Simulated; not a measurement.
# F8Zn2Sr2, r2SCAN: a self-consistent calculation at fixed positions

Program: an electronic-structure code (development build), plane waves with its own PAW datasets. The cell is strained, with displaced atoms. It was generated, and needn't be a real material.

## Input

Lengths are in Å, energies in eV and positions fractional. Keys for the starting density, mixing and convergence are left out.

```yaml
crystal:
  lattice:
    - [-0.171139, 5.295028, -0.031249]
    - [5.43044, -0.171139, -0.038673]
    - [2.671025, 2.595376, -5.774362]
  atoms:
    - { symbol: F, position: [0.225618, 0.32407, 0.825788] }
    - { symbol: F, position: [0.071971, 0.19273, 0.343194] }
    - { symbol: F, position: [0.933092, 0.85429, 0.833733] }
    - { symbol: F, position: [0.601572, 0.486461, 0.32523] }
    - { symbol: F, position: [0.52311, 0.921909, 0.664855] }
    - { symbol: F, position: [0.685395, 0.049108, 0.172535] }
    - { symbol: F, position: [0.82627, 0.417783, 0.665196] }
    - { symbol: F, position: [0.139822, 0.777857, 0.161189] }
    - { symbol: Zn, position: [0.004403, 0.997691, 0.996471] }
    - { symbol: Zn, position: [0.754139, 0.249989, 0.498784] }
    - { symbol: Sr, position: [0.481589, 0.495684, 0.008021] }
    - { symbol: Sr, position: [0.25614, 0.761571, 0.491227] }
kpoints:
  mp_grid: { grid: [4, 4, 3], shift: [0.5, 0.5, 0.0] }
magnetization:
  spin_polarized: false
scf:
  occupations: { method: fermi_dirac }
  lower_state_search: "off"
hamiltonian:
  pseudopotentials: { kind: paw }
  xc: r2scan
basis:
  ecutwfc: 500
```

## Result

- Free energy: -20255.0787 eV per cell, -1687.9232 eV per atom (its zero depends on the PAW datasets)
- Energy extrapolated to zero smearing: -20255.0787 eV per cell
- Valence electrons: 100
- k-points at the start of the run: 24
- Spin: not polarised

Electrons near each atom are the smooth valence density's integral over a sphere (radii in Å: F 0.96, Zn 1.40, Sr 1.40). The spheres may overlap, only waves up to 11 Å⁻¹ are summed, and the values aren't ionic charges.

| Atom | Electrons |
|---|---|
| F 1 | 6.83 |
| F 2 | 6.83 |
| F 3 | 6.83 |
| F 4 | 6.78 |
| F 5 | 6.82 |
| F 6 | 6.80 |
| F 7 | 6.78 |
| F 8 | 6.84 |
| Zn 9 | 13.74 |
| Zn 10 | 12.91 |
| Sr 11 | 8.01 |
| Sr 12 | 8.03 |

Long-wave Fourier components of the smooth valence density, as the integral over the cell of the density times exp(-iG·r), in electrons:

| h k l | d, Å | Re | Im |
|---|---|---|---|
| 0 0 1 | 5.739 | -0.46 | -0.51 |
| 0 1 1 | 4.931 | 7.68 | 8.02 |
| 0 1 0 | 4.874 | 7.89 | -6.17 |
| 1 0 1 | 4.825 | 7.96 | -7.07 |
| 1 0 0 | 4.779 | 8.87 | 7.01 |
| 1 -1 0 | 3.912 | 1.38 | 1.24 |
| 1 1 1 | 3.670 | 1.58 | 1.53 |
| 1 -1 -1 | 3.235 | 29.8 | -0.57 |
| 1 -1 1 | 3.230 | 28.2 | -0.84 |
| 0 1 2 | 3.148 | 11.4 | -8.39 |
| 1 1 2 | 3.118 | 29.2 | 0.52 |
| 1 0 2 | 3.118 | 10.4 | 8.40 |
| 0 1 -1 | 3.104 | 9.08 | 10.0 |
| 1 0 -1 | 3.081 | 8.74 | -10.7 |

This state isn't known to be the ground state.
